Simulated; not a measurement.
# Ir4Er6Te4, PBE: a self-consistent calculation at fixed positions

Program: an electronic-structure code (development build), plane waves with its own PAW datasets. The cell is a known structure type with other elements put in, then strained and with its atoms displaced. It was generated, and needn't be a real material.

## Input

Lengths are in Å, energies in eV and positions fractional. Keys for the starting density, mixing and convergence are left out.

```yaml
crystal:
  lattice:
    - [4.408305, 0.009538, -0.001151]
    - [2.191822, -5.714011, -0.006956]
    - [0.003728, -0.015992, -14.316352]
  atoms:
    - { symbol: Ir, position: [0.820775, 0.390782, 0.733633] }
    - { symbol: Ir, position: [0.201732, 0.584189, 0.250005] }
    - { symbol: Er, position: [0.486667, 0.966371, 0.724992] }
    - { symbol: Er, position: [0.452841, 0.05511, 0.256506] }
    - { symbol: Te, position: [0.915792, 0.107787, 0.900019] }
    - { symbol: Te, position: [0.091669, 0.877642, 0.40942] }
    - { symbol: Te, position: [0.089078, 0.874383, 0.068803] }
    - { symbol: Te, position: [0.008365, 0.11506, 0.613172] }
    - { symbol: Ir, position: [0.481692, 0.992918, 0.983012] }
    - { symbol: Ir, position: [0.445442, 0.016139, 0.498929] }
    - { symbol: Er, position: [0.192793, 0.559664, 0.915562] }
    - { symbol: Er, position: [0.773655, 0.461882, 0.397437] }
    - { symbol: Er, position: [0.783447, 0.39605, 0.102365] }
    - { symbol: Er, position: [0.164324, 0.552899, 0.590647] }
kpoints:
  mp_grid: { grid: [5, 3, 2], shift: [0.5, 0.0, 0.0] }
magnetization:
  spin_polarized: false
scf:
  occupations: { method: fermi_dirac }
  lower_state_search: "off"
hamiltonian:
  pseudopotentials: { kind: paw }
  xc: pbe
basis:
  ecutwfc: 420
```

## Result

- Free energy: -148181.9346 eV per cell, -10584.4239 eV per atom (its zero depends on the PAW datasets)
- Energy extrapolated to zero smearing: -148180.2291 eV per cell
- Valence electrons: 264
- k-points at the start of the run: 16
- Spin: not polarised

Electrons near each atom are the smooth valence density's integral over a sphere (radii in Å: Ir 1.40, Er 1.40, Te 1.40). The spheres may overlap, only waves up to 11 Å⁻¹ are summed, and the values aren't ionic charges.

| Atom | Electrons |
|---|---|
| Ir 1 | 16.01 |
| Ir 2 | 15.75 |
| Er 3 | 20.11 |
| Er 4 | 19.92 |
| Te 5 | 14.34 |
| Te 6 | 14.36 |
| Te 7 | 14.41 |
| Te 8 | 14.67 |
| Ir 9 | 16.14 |
| Ir 10 | 16.12 |
| Er 11 | 19.98 |
| Er 12 | 19.94 |
| Er 13 | 19.95 |
| Er 14 | 19.99 |

Long-wave Fourier components of the smooth valence density, as its integral over the cell times exp(-iG·r), in electrons:

| h k l | d, Å | Re | Im |
|---|---|---|---|
| 0 0 1 | 14.316 | -3.78 | 2.38 |
| 0 0 2 | 7.158 | 12.0 | -3.42 |
| 0 1 0 | 5.719 | 11.8 | -6.55 |
| 0 1 1 | 5.315 | 10.2 | 6.86 |
| 0 1 -1 | 5.307 | -7.58 | -9.73 |
| 0 0 3 | 4.772 | 24.2 | 6.71 |
| 0 1 2 | 4.473 | -4.23 | 10.6 |
| 0 1 -2 | 4.463 | 13.3 | 10.0 |
| 1 0 0 | 4.119 | 13.6 | -17.4 |
| 1 1 0 | 4.107 | -4.28 | -12.8 |
| 1 0 -1 | 3.959 | 0.57 | -2.63 |
| 1 0 1 | 3.958 | 1.22 | 13.4 |
| 1 1 1 | 3.950 | 16.1 | 4.20 |
| 1 1 -1 | 3.947 | 12.2 | 16.0 |

This state isn't known to be the ground state.
